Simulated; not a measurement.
# F6Re, PBE: a self-consistent calculation at fixed positions

Program: an electronic-structure code (development build), plane waves with its own PAW datasets. The cell is a crystal's, with a point defect. It was generated, and needn't be a real material.

## Input

Lengths are in Å, energies in eV and positions fractional. Keys for the starting density, mixing and convergence are left out.

```yaml
crystal:
  lattice:
    - [4.023772, 2.287476, 2.870825]
    - [-4.013205, 2.352685, 2.801051]
    - [0.061756, -4.521347, 2.736678]
  atoms:
    - { symbol: F, position: [0.189627, 0.925469, 0.302239] }
    - { symbol: F, position: [0.299519, 0.19137, 0.915187] }
    - { symbol: F, position: [0.914869, 0.286785, 0.193191] }
    - { symbol: F, position: [0.812182, 0.081565, 0.708542] }
    - { symbol: F, position: [0.708619, 0.80416, 0.080174] }
    - { symbol: F, position: [0.080641, 0.712159, 0.800464] }
    - { symbol: Re, position: [0.002988, 0.998085, 0.001546] }
kpoints:
  mp_grid: { grid: [4, 4, 4], shift: [0.5, 0.0, 0.0] }
magnetization:
  spin_polarized: false
scf:
  occupations: { method: fermi_dirac }
  lower_state_search: "off"
hamiltonian:
  pseudopotentials: { kind: paw }
  xc: pbe
basis:
  ecutwfc: 420
```

## Result

- Free energy: -15716.5560 eV per cell, -2245.2223 eV per atom (its zero depends on the PAW datasets)
- Energy extrapolated to zero smearing: -15716.4244 eV per cell
- Valence electrons: 57
- k-points at the start of the run: 32
- Spin: not polarised

Electrons near each atom are the smooth valence density's integral over a sphere (radii in Å: F 0.96, Re 1.40). The spheres may overlap, only waves up to 11 Å⁻¹ are summed, and the values aren't ionic charges.

| Atom | Electrons |
|---|---|
| F 1 | 6.65 |
| F 2 | 6.63 |
| F 3 | 6.66 |
| F 4 | 6.65 |
| F 5 | 6.64 |
| F 6 | 6.66 |
| Re 7 | 14.21 |

Long-wave Fourier components of the smooth valence density, as the integral over the cell of the density times exp(-iG·r), in electrons:

| h k l | d, Å | Re | Im |
|---|---|---|---|
| 1 0 0 | 5.402 | 24.0 | 0.01 |
| 0 1 0 | 5.368 | 24.5 | -0.08 |
| 0 0 1 | 5.231 | 23.2 | 0.27 |
| 1 -1 0 | 4.018 | 10.1 | -0.80 |
| 0 1 -1 | 3.994 | 9.54 | -0.07 |
| 1 0 -1 | 3.937 | 8.30 | 0.54 |
| 1 1 0 | 3.627 | 9.86 | -0.12 |
| 1 0 1 | 3.601 | 9.11 | 0.47 |
| 0 1 1 | 3.540 | 8.74 | -0.12 |
| 1 -1 1 | 3.224 | 14.4 | -0.28 |
| 1 1 -1 | 3.200 | 13.8 | 0.29 |
| 1 -1 -1 | 3.150 | 13.5 | 0.22 |
| 1 1 1 | 2.802 | -18.4 | 0.08 |
| 2 0 0 | 2.701 | -3.66 | 0.41 |

This state isn't known to be the ground state.
